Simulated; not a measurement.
# Ta5Sb4, HSE06: a self-consistent calculation at fixed positions

Program: an electronic-structure code (development build), plane waves with its own PAW datasets. The cell is strained, with displaced atoms. It was generated, and needn't be a real material.

## Input

Lengths are in Å, energies in eV and positions fractional. Keys for the starting density, mixing and convergence are left out.

```yaml
crystal:
  lattice:
    - [0.001871, 0.002823, 3.617368]
    - [5.224334, -5.220308, 1.807309]
    - [5.216377, 5.214223, -1.801903]
  atoms:
    - { symbol: Ta, position: [0.966631, 0.019522, 0.008883] }
    - { symbol: Ta, position: [0.353851, 0.049164, 0.687942] }
    - { symbol: Ta, position: [0.324473, 0.333498, 0.058431] }
    - { symbol: Ta, position: [0.732509, 0.933242, 0.30314] }
    - { symbol: Ta, position: [0.664847, 0.670844, 0.949979] }
    - { symbol: Sb, position: [0.117469, 0.254579, 0.347546] }
    - { symbol: Sb, position: [0.236596, 0.666855, 0.192352] }
    - { symbol: Sb, position: [0.000597, 0.735649, 0.658179] }
    - { symbol: Sb, position: [0.738433, 0.341791, 0.744744] }
kpoints:
  mp_grid: { grid: [3, 2, 2], shift: [0, 0, 0] }
magnetization:
  spin_polarized: false
scf:
  occupations: { method: fermi_dirac, width: 0.0198 }
hamiltonian:
  pseudopotentials: { kind: paw }
  xc: hse06
basis:
  ecutwfc: 420
```

## Result

The hybrid ran on the mesh above. Its free energy and density were then corrected to a 5×3×3 mesh, by adding the change that a PBE run showed between the two meshes.

- Free energy: -75618.4697 eV per cell, -8402.0522 eV per atom (its zero depends on the PAW datasets)
- Valence electrons: 125
- k-points at the start of the run: 8
- Spin: not polarised

Electrons near each atom are the smooth valence density's integral over a sphere (radii in Å: Ta 1.40, Sb 1.40). The spheres may overlap, only waves up to 11 Å⁻¹ are summed, and the values aren't ionic charges.

| Atom | Electrons |
|---|---|
| Ta 1 | 11.17 |
| Ta 2 | 11.02 |
| Ta 3 | 11.22 |
| Ta 4 | 11.10 |
| Ta 5 | 11.36 |
| Sb 6 | 13.26 |
| Sb 7 | 13.69 |
| Sb 8 | 13.20 |
| Sb 9 | 13.28 |

Long-wave Fourier components of the smooth valence density, as its integral over the cell times exp(-iG·r), in electrons:

| h k l | d, Å | Re | Im |
|---|---|---|---|
| 0 1 0 | 7.386 | 5.82 | 0.28 |
| 0 0 1 | 7.377 | 14.2 | -0.32 |
| 0 1 1 | 5.220 | -6.35 | 1.71 |
| 0 1 -1 | 5.219 | -7.81 | 4.99 |
| 0 2 0 | 3.693 | -18.4 | -1.21 |
| 0 0 2 | 3.689 | -17.2 | -9.51 |
| 1 0 0 | 3.420 | 12.0 | -3.79 |
| 1 1 0 | 3.419 | -1.54 | 6.29 |
| 1 0 -1 | 3.417 | 9.41 | 4.40 |
| 1 1 -1 | 3.416 | -0.04 | -2.86 |
| 0 2 1 | 3.303 | 3.66 | -3.40 |
| 0 2 -1 | 3.302 | 6.82 | -5.53 |
| 0 1 2 | 3.300 | 12.1 | 2.89 |
| 0 1 -2 | 3.300 | -10.5 | -2.79 |

This state isn't known to be the ground state.
